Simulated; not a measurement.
# Fe2Yb4S8, BLYP: a self-consistent calculation at fixed positions

Program: an electronic-structure code (development build), plane waves with its own PAW datasets. The cell matches entry 1536478 of the Crystallography Open Database, at 0.994 times its volume per atom.

## Input

Lengths are in Å, energies in eV and positions fractional. Keys for the starting density, mixing and convergence are left out.

```yaml
crystal:
  lattice:
    - [0.0, 5.408321, 5.408321]
    - [5.408321, 0.0, 5.408321]
    - [5.408321, 5.408321, 0.0]
  atoms:
    - { symbol: Fe, position: [0.0, 0.0, 0.0] }
    - { symbol: Fe, position: [0.25, 0.25, 0.25] }
    - { symbol: Yb, position: [0.625, 0.625, 0.625] }
    - { symbol: Yb, position: [0.125, 0.625, 0.625] }
    - { symbol: Yb, position: [0.625, 0.625, 0.125] }
    - { symbol: Yb, position: [0.625, 0.125, 0.625] }
    - { symbol: S, position: [0.377, 0.377, 0.377] }
    - { symbol: S, position: [0.381, 0.873, 0.873] }
    - { symbol: S, position: [0.377, 0.377, 0.869] }
    - { symbol: S, position: [0.873, 0.381, 0.873] }
    - { symbol: S, position: [0.869, 0.377, 0.377] }
    - { symbol: S, position: [0.873, 0.873, 0.873] }
    - { symbol: S, position: [0.377, 0.869, 0.377] }
    - { symbol: S, position: [0.873, 0.873, 0.381] }
kpoints:
  mp_grid: { grid: [3, 3, 3], shift: [0.0, 0.0, 0.0] }
magnetization:
  spin_polarized: false
scf:
  occupations: { method: cold, width: 0.1024 }
  lower_state_search: "off"
hamiltonian:
  pseudopotentials: { kind: paw }
  xc: blyp
basis:
  ecutwfc: 420
```

## Result

- Free energy: -71518.4515 eV per cell, -5108.4608 eV per atom (its zero depends on the PAW datasets)
- Energy extrapolated to zero smearing: -71518.4503 eV per cell
- Valence electrons: 176
- k-points at the start of the run: 4
- Spin: not polarised

Electrons near each atom are the smooth valence density's integral over a sphere (radii in Å: Fe 1.40, Yb 1.40, S 1.32). The spheres may overlap, only waves up to 11 Å⁻¹ are summed, and the values aren't ionic charges.

| Atom | Electrons |
|---|---|
| Fe 1 | 15.34 |
| Fe 2 | 15.34 |
| Yb 3 | 22.13 |
| Yb 4 | 22.13 |
| Yb 5 | 22.13 |
| Yb 6 | 22.13 |
| S 7 | 5.41 |
| S 8 | 5.41 |
| S 9 | 5.41 |
| S 10 | 5.41 |
| S 11 | 5.41 |
| S 12 | 5.41 |
| S 13 | 5.41 |
| S 14 | 5.41 |

Long-wave Fourier components of the smooth valence density, as its integral over the cell times exp(-iG·r), in electrons:

| h k l | d, Å | Re | Im |
|---|---|---|---|
| 1 1 1 | 6.245 | -16.3 | -16.3 |
| 0 0 1 | 6.245 | -16.3 | 16.3 |
| 0 1 0 | 6.245 | -16.3 | 16.3 |
| 1 0 0 | 6.245 | -16.3 | 16.3 |
| 1 1 2 | 3.824 | 25.3 | 0.00 |
| 1 -1 0 | 3.824 | 25.3 | 0.00 |
| 0 1 -1 | 3.824 | 25.3 | 0.00 |
| 1 0 -1 | 3.824 | 25.3 | 0.00 |
| 1 2 1 | 3.824 | 25.3 | 0.00 |
| 2 1 1 | 3.824 | 25.3 | 0.00 |
| 1 -1 1 | 3.261 | 36.1 | -36.1 |
| 1 -1 -1 | 3.261 | 36.1 | 36.1 |
| 0 2 1 | 3.261 | 36.1 | 36.1 |
| 1 2 2 | 3.261 | 36.1 | -36.1 |

This state isn't known to be the ground state.
